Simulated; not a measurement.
# Ni4Dy4Sn4, PBE: a self-consistent calculation at fixed positions

Program: an electronic-structure code (development build), plane waves with its own PAW datasets. The cell matches entry 1525178 of the Crystallography Open Database, at 0.995 times its volume per atom.

## Input

Lengths are in Å, energies in eV and positions fractional. Keys for the starting density, mixing and convergence are left out.

```yaml
crystal:
  lattice:
    - [7.108342, 0.0, 0.0]
    - [0.0, 4.448079, 0.0]
    - [0.0, 0.0, 7.646384]
  atoms:
    - { symbol: Ni, position: [0.199, 0.25, 0.09] }
    - { symbol: Ni, position: [0.301, 0.75, 0.59] }
    - { symbol: Ni, position: [0.699, 0.25, 0.41] }
    - { symbol: Ni, position: [0.801, 0.75, 0.91] }
    - { symbol: Dy, position: [0.0, 0.25, 0.7] }
    - { symbol: Dy, position: [0.5, 0.75, 0.2] }
    - { symbol: Dy, position: [0.5, 0.25, 0.8] }
    - { symbol: Dy, position: [0.0, 0.75, 0.3] }
    - { symbol: Sn, position: [0.301, 0.25, 0.41] }
    - { symbol: Sn, position: [0.199, 0.75, 0.91] }
    - { symbol: Sn, position: [0.801, 0.25, 0.09] }
    - { symbol: Sn, position: [0.699, 0.75, 0.59] }
kpoints:
  mp_grid: { grid: [3, 4, 3], shift: [0.0, 0.5, 0.0] }
magnetization:
  spin_polarized: false
scf:
  occupations: { method: methfessel_paxton, width: 0.0938 }
  lower_state_search: "off"
hamiltonian:
  pseudopotentials: { kind: paw }
  xc: pbe
basis:
  ecutwfc: 420
```

## Result

- Free energy: -89868.1050 eV per cell, -7489.0087 eV per atom (its zero depends on the PAW datasets)
- Energy extrapolated to zero smearing: -89868.0672 eV per cell
- Valence electrons: 208
- k-points at the start of the run: 8
- Spin: not polarised

Electrons near each atom are the smooth valence density's integral over a sphere (radii in Å: Ni 1.38, Dy 1.40, Sn 1.40). The spheres may overlap, only waves up to 11 Å⁻¹ are summed, and the values aren't ionic charges.

| Atom | Electrons |
|---|---|
| Ni 1 | 17.65 |
| Ni 2 | 17.65 |
| Ni 3 | 17.65 |
| Ni 4 | 17.65 |
| Dy 5 | 17.96 |
| Dy 6 | 17.96 |
| Dy 7 | 17.96 |
| Dy 8 | 17.96 |
| Sn 9 | 12.52 |
| Sn 10 | 12.52 |
| Sn 11 | 12.52 |
| Sn 12 | 12.52 |

Long-wave Fourier components of the smooth valence density, as its integral over the cell times exp(-iG·r), in electrons:

| h k l | d, Å | Re | Im |
|---|---|---|---|
| 1 0 1 | 5.206 | 8.83 | 0.00 |
| 1 0 -1 | 5.206 | 8.83 | 0.00 |
| 0 1 1 | 3.845 | 2.59 | 0.00 |
| 0 1 -1 | 3.845 | -2.59 | 0.00 |
| 0 0 2 | 3.823 | -5.28 | 0.00 |
| 2 0 0 | 3.554 | -20.7 | 0.00 |
| 1 1 1 | 3.382 | -17.3 | 0.00 |
| 1 1 -1 | 3.382 | -17.3 | 0.00 |
| 1 -1 1 | 3.382 | 17.3 | 0.00 |
| 1 -1 -1 | 3.382 | 17.3 | 0.00 |
| 1 0 2 | 3.367 | -18.6 | 0.00 |
| 1 0 -2 | 3.367 | 18.6 | 0.00 |
| 2 0 1 | 3.223 | -6.90 | 0.00 |
| 2 0 -1 | 3.223 | 6.90 | 0.00 |

A later search on this cell and these settings reached a state 5.3 meV per atom lower, so the state above isn't the ground state.
